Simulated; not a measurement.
# Tl2Sb2Ca, PBE: a self-consistent calculation at fixed positions

Program: an electronic-structure code (development build), plane waves with its own PAW datasets. The cell is a known structure type with other elements put in, at an estimated volume. It was generated, and needn't be a real material.

## Input

Lengths are in Å, energies in eV and positions fractional. Keys for the starting density, mixing and convergence are left out.

```yaml
crystal:
  lattice:
    - [2.413265, 4.179895, 0.0]
    - [-2.413265, 4.179895, 0.0]
    - [0.0, 0.0, 7.887103]
  atoms:
    - { symbol: Tl, position: [0.3333, 0.3334, 0.6297] }
    - { symbol: Tl, position: [0.6667, 0.6666, 0.3703] }
    - { symbol: Sb, position: [0.3333, 0.3334, 0.2387] }
    - { symbol: Sb, position: [0.6667, 0.6666, 0.7613] }
    - { symbol: Ca, position: [0.0, 0.0, 0.0] }
kpoints:
  mp_grid: { grid: [4, 4, 3], shift: [0.0, 0.0, 0.0] }
magnetization:
  spin_polarized: false
scf:
  occupations: { method: fermi_dirac }
  lower_state_search: "off"
hamiltonian:
  pseudopotentials: { kind: paw }
  xc: pbe
basis:
  ecutwfc: 420
```

## Result

- Free energy: -37675.2221 eV per cell, -7535.0444 eV per atom (its zero depends on the PAW datasets)
- Energy extrapolated to zero smearing: -37675.1904 eV per cell
- Valence electrons: 66
- k-points at the start of the run: 17
- Spin: not polarised

Electrons near each atom are the smooth valence density's integral over a sphere (radii in Å: Tl 1.40, Sb 1.40, Ca 1.40). The spheres may overlap, only waves up to 11 Å⁻¹ are summed, and the values aren't ionic charges.

| Atom | Electrons |
|---|---|
| Tl 1 | 11.33 |
| Tl 2 | 11.33 |
| Sb 3 | 13.14 |
| Sb 4 | 13.14 |
| Ca 5 | 8.33 |

Long-wave Fourier components of the smooth valence density, as its integral over the cell times exp(-iG·r), in electrons:

| h k l | d, Å | Re | Im |
|---|---|---|---|
| 0 0 1 | 7.887 | -5.21 | 0.00 |
| 0 1 0 | 4.180 | -13.4 | 0.00 |
| 1 0 0 | 4.180 | -13.3 | 0.00 |
| 1 1 0 | 4.180 | -13.3 | 0.00 |
| 0 0 2 | 3.944 | -15.7 | 0.00 |
| 0 1 1 | 3.693 | 4.09 | 0.00 |
| 0 1 -1 | 3.693 | 18.8 | 0.00 |
| 1 0 1 | 3.693 | 4.08 | 0.00 |
| 1 0 -1 | 3.693 | 18.8 | 0.00 |
| 1 1 1 | 3.693 | 18.8 | 0.00 |
| 1 1 -1 | 3.693 | 4.08 | 0.00 |
| 0 1 2 | 2.868 | 0.70 | 0.00 |
| 0 1 -2 | 2.868 | 27.6 | 0.00 |
| 1 0 2 | 2.868 | 0.69 | 0.00 |

This state isn't known to be the ground state.
